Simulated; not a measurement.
# Ru4Ge4Lu4H2S, r2SCAN: a self-consistent calculation at fixed positions

Program: an electronic-structure code (development build), plane waves with its own PAW datasets. The cell is a stack of two films. It was generated, and needn't be a real material.

## Input

Lengths are in Å, energies in eV and positions fractional. Keys for the starting density, mixing and convergence are left out.

```yaml
crystal:
  lattice:
    - [6.572701, 0.064352, 0.007506]
    - [0.042459, 4.282588, -0.077057]
    - [0.01267, -0.19715, 11.11815]
  atoms:
    - { symbol: Ru, position: [0.086026, 0.037059, 0.548737] }
    - { symbol: Ru, position: [0.250622, 0.535357, 0.16142] }
    - { symbol: Ru, position: [0.587807, 0.019796, 0.068689] }
    - { symbol: Ru, position: [0.685856, 0.537443, 0.447369] }
    - { symbol: Ge, position: [0.650388, 0.984623, 0.556653] }
    - { symbol: Ge, position: [0.637905, 0.490038, 0.189946] }
    - { symbol: Ge, position: [0.228255, 0.001935, 0.048877] }
    - { symbol: Ge, position: [0.110434, 0.493563, 0.410025] }
    - { symbol: Lu, position: [0.399815, 0.028597, 0.374917] }
    - { symbol: Lu, position: [0.88843, 0.53515, 0.713368] }
    - { symbol: Lu, position: [0.886699, 0.021452, 0.241987] }
    - { symbol: Lu, position: [0.43237, 0.460238, 0.632688] }
    - { symbol: H, position: [0.464098, 0.796654, 0.900356] }
    - { symbol: H, position: [0.951581, 0.910001, 0.901195] }
    - { symbol: S, position: [0.173207, 0.37687, 0.884366] }
kpoints:
  mp_grid: { grid: [3, 4, 2], shift: [0.5, 0.0, 0.0] }
magnetization:
  spin_polarized: false
scf:
  occupations: { method: fermi_dirac }
  lower_state_search: "off"
hamiltonian:
  pseudopotentials: { kind: paw }
  xc: r2scan
basis:
  ecutwfc: 500
```

## Result

- Free energy: -100684.5850 eV per cell, -6712.3057 eV per atom (its zero depends on the PAW datasets)
- Energy extrapolated to zero smearing: -100684.4133 eV per cell
- Valence electrons: 228
- k-points at the start of the run: 14
- Spin: not polarised

Electrons near each atom are the smooth valence density's integral over a sphere (radii in Å: Ru 1.40, Ge 1.40, Lu 1.40, H 0.66, S 1.32). The spheres may overlap, only waves up to 11 Å⁻¹ are summed, and the values aren't ionic charges.

| Atom | Electrons |
|---|---|
| Ru 1 | 15.01 |
| Ru 2 | 15.04 |
| Ru 3 | 15.06 |
| Ru 4 | 15.26 |
| Ge 5 | 13.48 |
| Ge 6 | 13.19 |
| Ge 7 | 13.09 |
| Ge 8 | 12.98 |
| Lu 9 | 22.98 |
| Lu 10 | 22.71 |
| Lu 11 | 22.90 |
| Lu 12 | 22.97 |
| H 13 | 0.52 |
| H 14 | 0.51 |
| S 15 | 5.14 |

Long-wave Fourier components of the smooth valence density, as its integral over the cell times exp(-iG·r), in electrons:

| h k l | d, Å | Re | Im |
|---|---|---|---|
| 0 0 1 | 11.113 | -45.1 | -34.0 |
| 1 0 0 | 6.572 | -12.0 | 0.52 |
| 1 0 1 | 5.664 | 1.26 | 1.37 |
| 1 0 -1 | 5.650 | 9.48 | -15.8 |
| 0 0 2 | 5.556 | -1.59 | -39.9 |
| 0 1 0 | 4.280 | -1.07 | -7.47 |
| 1 0 2 | 4.249 | -14.1 | -11.6 |
| 1 0 -2 | 4.237 | -33.3 | -33.3 |
| 0 1 -1 | 4.043 | 15.7 | 41.1 |
| 0 1 1 | 3.947 | 10.4 | -35.2 |
| 0 0 3 | 3.704 | 6.74 | -10.9 |
| 1 1 0 | 3.619 | -9.29 | 1.34 |
| 1 -1 0 | 3.554 | 7.33 | -6.99 |
| 1 1 -1 | 3.471 | 1.65 | 17.7 |

This state isn't known to be the ground state.
